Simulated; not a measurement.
# Ba7O8, PBE: a self-consistent calculation at fixed positions

Program: an electronic-structure code (development build), plane waves with its own PAW datasets. The cell is a crystal's, with a point defect. It was generated, and needn't be a real material.

## Input

Lengths are in Å, energies in eV and positions fractional. Keys for the starting density, mixing and convergence are left out.

```yaml
crystal:
  lattice:
    - [0.0, 5.49981269, 5.49981269]
    - [5.49981269, 0.0, 5.49981269]
    - [5.49981269, 5.49981269, 0.0]
  atoms:
    - { symbol: Ba, position: [0.0, 0.0, 0.5] }
    - { symbol: Ba, position: [0.0, 0.5, 0.0] }
    - { symbol: Ba, position: [0.0, 0.5, 0.5] }
    - { symbol: Ba, position: [0.5, 0.0, 0.0] }
    - { symbol: Ba, position: [0.5, 0.0, 0.5] }
    - { symbol: Ba, position: [0.5, 0.5, 0.0] }
    - { symbol: Ba, position: [0.5, 0.5, 0.5] }
    - { symbol: O, position: [0.25, 0.25, 0.25] }
    - { symbol: O, position: [0.26248537, 0.26248537, 0.73751463], spin: 0.3333 }
    - { symbol: O, position: [0.26248537, 0.73751463, 0.26248537], spin: 0.3333 }
    - { symbol: O, position: [0.26248537, 0.73751463, 0.73751463], spin: 0.3333 }
    - { symbol: O, position: [0.73751463, 0.26248537, 0.26248537], spin: 0.3333 }
    - { symbol: O, position: [0.73751463, 0.26248537, 0.73751463], spin: 0.3333 }
    - { symbol: O, position: [0.73751463, 0.73751463, 0.26248537], spin: 0.3333 }
    - { symbol: O, position: [0.75, 0.75, 0.75] }
kpoints:
  mp_grid: { grid: [3, 3, 3], shift: [0.0, 0.0, 0.0] }
magnetization:
  spin_polarized: true
scf:
  occupations: { method: fermi_dirac }
hamiltonian:
  pseudopotentials: { kind: paw }
  xc: pbe
basis:
  ecutwfc: 420
```

## Result

- Free energy: -46200.4777 eV per cell, -3080.0318 eV per atom (its zero depends on the PAW datasets)
- Energy extrapolated to zero smearing: -46200.3139 eV per cell
- Valence electrons: 118
- k-points at the start of the run: 4
- Spin: collinear
- Total spin moment of the cell: about 1.8 μB

Electrons near each atom are the smooth valence density's integral over a sphere (radii in Å: Ba 1.40, O 0.95). The spheres may overlap, only waves up to 11 Å⁻¹ are summed, and the values aren't ionic charges. The spin moments are the program's own, from other spheres that don't overlap.

| Atom | Electrons | Spin moment, μB |
|---|---|---|
| Ba 1 | 7.42 | 0.00 |
| Ba 2 | 7.42 | 0.00 |
| Ba 3 | 7.42 | 0.00 |
| Ba 4 | 7.42 | 0.00 |
| Ba 5 | 7.42 | 0.00 |
| Ba 6 | 7.42 | 0.00 |
| Ba 7 | 7.49 | 0.07 |
| O 8 | 5.58 | 0.01 |
| O 9 | 5.53 | 0.27 |
| O 10 | 5.53 | 0.27 |
| O 11 | 5.53 | 0.27 |
| O 12 | 5.53 | 0.27 |
| O 13 | 5.53 | 0.27 |
| O 14 | 5.53 | 0.27 |
| O 15 | 5.58 | 0.01 |

Long-wave Fourier components of the smooth valence density, as its integral over the cell times exp(-iG·r), in electrons:

| h k l | d, Å | Re | Im |
|---|---|---|---|
| 0 1 0 | 6.351 | -10.3 | 0.00 |
| 1 0 0 | 6.351 | -10.3 | 0.00 |
| 1 1 1 | 6.351 | -10.3 | 0.00 |
| 0 0 1 | 6.351 | -10.3 | 0.00 |
| 0 1 1 | 5.500 | -6.72 | 0.00 |
| 1 0 1 | 5.500 | -6.72 | 0.00 |
| 1 1 0 | 5.500 | -6.72 | 0.00 |
| 1 -1 0 | 3.889 | -4.68 | 0.00 |
| 0 1 -1 | 3.889 | -4.68 | 0.00 |
| 1 0 -1 | 3.889 | -4.68 | 0.00 |
| 1 2 1 | 3.889 | -4.68 | 0.00 |
| 2 1 1 | 3.889 | -4.68 | 0.00 |
| 1 1 2 | 3.889 | -4.68 | 0.00 |
| 1 -1 1 | 3.317 | -3.30 | 0.00 |

This state isn't known to be the ground state.
